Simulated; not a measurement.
# Bi2CO5, PBE: a self-consistent calculation at fixed positions

Program: an electronic-structure code (development build), plane waves with its own PAW datasets. The cell matches entry 9004677 of the Crystallography Open Database, at 1.030 times its volume per atom.

## Input

Lengths are in Å, energies in eV and positions fractional. Keys for the starting density, mixing and convergence are left out.

```yaml
crystal:
  lattice:
    - [0.0, 3.900333, 0.0]
    - [3.903363, 0.0, 0.0]
    - [1.951682, 1.950167, -6.905368]
  atoms:
    - { symbol: Bi, position: [0.0, 0.0, 0.0], spin: 0.125 }
    - { symbol: Bi, position: [0.68433, 0.68433, 0.63134], spin: 0.125 }
    - { symbol: C, position: [0.338, 0.338, 0.324], spin: 0.125 }
    - { symbol: O, position: [0.604, 0.104, 0.792], spin: 0.125 }
    - { symbol: O, position: [0.102, 0.602, 0.796], spin: 0.125 }
    - { symbol: O, position: [0.591, 0.305, 0.39], spin: 0.125 }
    - { symbol: O, position: [0.019, 0.305, 0.39], spin: 0.125 }
    - { symbol: O, position: [0.443, 0.443, 0.114], spin: 0.125 }
kpoints:
  mp_grid: { grid: [5, 5, 3], shift: [0.0, 0.0, 0.0] }
magnetization:
  spin_polarized: true
scf:
  occupations: { method: fermi_dirac, width: 0.0684 }
hamiltonian:
  pseudopotentials: { kind: paw }
  xc: pbe
basis:
  ecutwfc: 420
total_charge: -1.0
```

## Result

- Free energy: -27863.1302 eV per cell, -3482.8913 eV per atom (its zero depends on the PAW datasets)
- Energy extrapolated to zero smearing: -27863.1089 eV per cell
- Valence electrons: 65
- k-points at the start of the run: 38
- Spin: collinear, with every site's spin moment under 0.01 μB

Electrons near each atom are the smooth valence density's integral over a sphere (radii in Å: Bi 1.40, C 1.06, O 0.95). The spheres may overlap, only waves up to 11 Å⁻¹ are summed, and the values aren't ionic charges.

| Atom | Electrons |
|---|---|
| Bi 1 | 12.65 |
| Bi 2 | 12.84 |
| C 3 | 6.27 |
| O 4 | 5.70 |
| O 5 | 5.68 |
| O 6 | 6.19 |
| O 7 | 6.19 |
| O 8 | 5.75 |

Long-wave Fourier components of the smooth valence density, as its integral over the cell times exp(-iG·r), in electrons:

| h k l | d, Å | Re | Im |
|---|---|---|---|
| 0 0 1 | 6.905 | 1.25 | 6.34 |
| 0 1 0 | 3.756 | -3.70 | -4.66 |
| 0 1 1 | 3.756 | -3.70 | 4.66 |
| 1 0 0 | 3.753 | 0.47 | 7.02 |
| 1 0 1 | 3.753 | 0.47 | -7.02 |
| 0 0 2 | 3.453 | 1.11 | 2.72 |
| 0 1 2 | 2.977 | 22.6 | 2.05 |
| 0 1 -1 | 2.977 | 22.6 | -2.05 |
| 1 0 2 | 2.976 | 13.4 | 7.72 |
| 1 0 -1 | 2.976 | 13.4 | -7.72 |
| 1 1 1 | 2.759 | 10.1 | 0.00 |
| 1 -1 0 | 2.759 | 10.1 | 0.00 |
| 1 1 0 | 2.562 | 3.43 | 5.92 |
| 1 1 2 | 2.562 | 3.43 | -5.92 |

This state isn't known to be the ground state.
